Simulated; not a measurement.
# Na2In2F4, PBE with spin-orbit coupling: a self-consistent calculation at fixed positions

Program: an electronic-structure code (development build), plane waves with its own PAW datasets. The cell is a known structure type with other elements put in, at an estimated volume. It was generated, and needn't be a real material.

## Input

Lengths are in Å, energies in eV and positions fractional. Keys for the starting density, mixing and convergence are left out.

```yaml
crystal:
  lattice:
    - [-3.531817, 3.531817, 3.08239]
    - [3.531817, -3.531817, 3.08239]
    - [3.531817, 3.531817, -3.08239]
  atoms:
    - { symbol: Na, position: [0.25, 0.25, 0.0] }
    - { symbol: Na, position: [0.75, 0.75, 0.0] }
    - { symbol: In, position: [0.75, 0.25, 0.5] }
    - { symbol: In, position: [0.25, 0.75, 0.5] }
    - { symbol: F, position: [0.68, 0.18, 0.86] }
    - { symbol: F, position: [0.18, 0.32, 0.5] }
    - { symbol: F, position: [0.32, 0.82, 0.14] }
    - { symbol: F, position: [0.82, 0.68, 0.5] }
kpoints:
  mp_grid: { grid: [4, 4, 4], shift: [0.5, 0.5, 0.5] }
magnetization:
  noncollinear: true
  spin_orbit: true
scf:
  occupations: { method: fermi_dirac, width: 0.1161 }
hamiltonian:
  pseudopotentials: { kind: paw_fr }
  xc: pbe
basis:
  ecutwfc: 420
```

## Result

- Free energy: -17408.3579 eV per cell, -2176.0447 eV per atom (its zero depends on the PAW datasets)
- Energy extrapolated to zero smearing: -17408.3382 eV per cell
- Valence electrons: 72
- k-points at the start of the run: 11
- Spin: spinor wavefunctions, with every site's spin moment under 0.01 μB

Electrons near each atom are the smooth valence density's integral over a sphere (radii in Å: Na 1.40, In 1.40, F 0.96). The spheres may overlap, only waves up to 11 Å⁻¹ are summed, and the values aren't ionic charges.

| Atom | Electrons |
|---|---|
| Na 1 | 8.09 |
| Na 2 | 8.09 |
| In 3 | 11.38 |
| In 4 | 11.38 |
| F 5 | 6.65 |
| F 6 | 6.65 |
| F 7 | 6.65 |
| F 8 | 6.65 |

Long-wave Fourier components of the smooth valence density, as its integral over the cell times exp(-iG·r), in electrons:

| h k l | d, Å | Re | Im |
|---|---|---|---|
| 0 0 1 | 4.995 | -10.1 | 0.00 |
| 1 -1 0 | 4.995 | -10.1 | 0.00 |
| 1 -1 1 | 3.532 | 15.8 | 0.00 |
| 1 -1 -1 | 3.532 | 15.8 | 0.00 |
| 1 1 -1 | 3.082 | -6.44 | 0.00 |
| 0 1 1 | 2.811 | 14.8 | 0.00 |
| 0 1 -2 | 2.811 | -14.8 | 0.00 |
| 1 0 1 | 2.811 | -14.8 | 0.00 |
| 1 0 -2 | 2.811 | 14.8 | 0.00 |
| 1 -2 0 | 2.811 | -14.8 | 0.00 |
| 1 -2 1 | 2.811 | 14.8 | 0.00 |
| 2 -1 0 | 2.811 | 14.8 | 0.00 |
| 2 -1 -1 | 2.811 | -14.8 | 0.00 |
| 0 2 -1 | 2.623 | -2.90 | 0.00 |

This state isn't known to be the ground state.
